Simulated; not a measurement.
# In2O2Br2, PBE: a self-consistent calculation at fixed positions

Program: an electronic-structure code (development build), plane waves with its own PAW datasets. The cell is a known structure type with other elements put in, then strained and with its atoms displaced. It was generated, and needn't be a real material.

## Input

Lengths are in Å, energies in eV and positions fractional. Keys for the starting density, mixing and convergence are left out.

```yaml
crystal:
  lattice:
    - [4.048673, 0.001597, 0.011873]
    - [0.00143, 3.399191, -0.029131]
    - [0.026497, -0.072613, 8.93142]
  atoms:
    - { symbol: In, position: [0.280784, 0.26742, 0.105548] }
    - { symbol: In, position: [0.784833, 0.728389, 0.906155] }
    - { symbol: O, position: [0.195496, 0.734358, 0.96294] }
    - { symbol: O, position: [0.747387, 0.296501, 0.02338] }
    - { symbol: Br, position: [0.300555, 0.766929, 0.358548] }
    - { symbol: Br, position: [0.770863, 0.290197, 0.672323] }
kpoints:
  mp_grid: { grid: [5, 5, 2], shift: [0.0, 0.0, 0.0] }
magnetization:
  spin_polarized: false
scf:
  occupations: { method: fermi_dirac }
  lower_state_search: "off"
hamiltonian:
  pseudopotentials: { kind: paw }
  xc: pbe
basis:
  ecutwfc: 420
```

## Result

- Free energy: -17895.7387 eV per cell, -2982.6231 eV per atom (its zero depends on the PAW datasets)
- Energy extrapolated to zero smearing: -17895.7383 eV per cell
- Valence electrons: 52
- k-points at the start of the run: 26
- Spin: not polarised

Electrons near each atom are the smooth valence density's integral over a sphere (radii in Å: In 1.40, O 0.95, Br 1.40). The spheres may overlap, only waves up to 11 Å⁻¹ are summed, and the values aren't ionic charges.

| Atom | Electrons |
|---|---|
| In 1 | 11.64 |
| In 2 | 12.65 |
| O 3 | 5.91 |
| O 4 | 5.88 |
| Br 5 | 6.01 |
| Br 6 | 6.12 |

Long-wave Fourier components of the smooth valence density, as the integral over the cell of the density times exp(-iG·r), in electrons:

| h k l | d, Å | Re | Im |
|---|---|---|---|
| 0 0 1 | 8.930 | 23.8 | 0.50 |
| 0 0 2 | 4.465 | 12.2 | 1.16 |
| 1 0 0 | 4.049 | 1.11 | 0.46 |
| 1 0 1 | 3.696 | -12.2 | 5.07 |
| 1 0 -1 | 3.679 | 16.8 | -2.67 |
| 0 1 0 | 3.399 | -4.43 | 0.24 |
| 0 1 -1 | 3.194 | 2.48 | 0.85 |
| 0 1 1 | 3.159 | -8.84 | -1.03 |
| 1 0 2 | 3.008 | -4.28 | 2.96 |
| 1 0 -2 | 2.990 | 7.42 | -1.91 |
| 0 0 3 | 2.977 | 8.49 | -0.13 |
| 0 1 -2 | 2.727 | 18.4 | 0.85 |
| 0 1 2 | 2.683 | -21.6 | 2.33 |
| 1 1 0 | 2.604 | -1.41 | 1.52 |

This state isn't known to be the ground state.
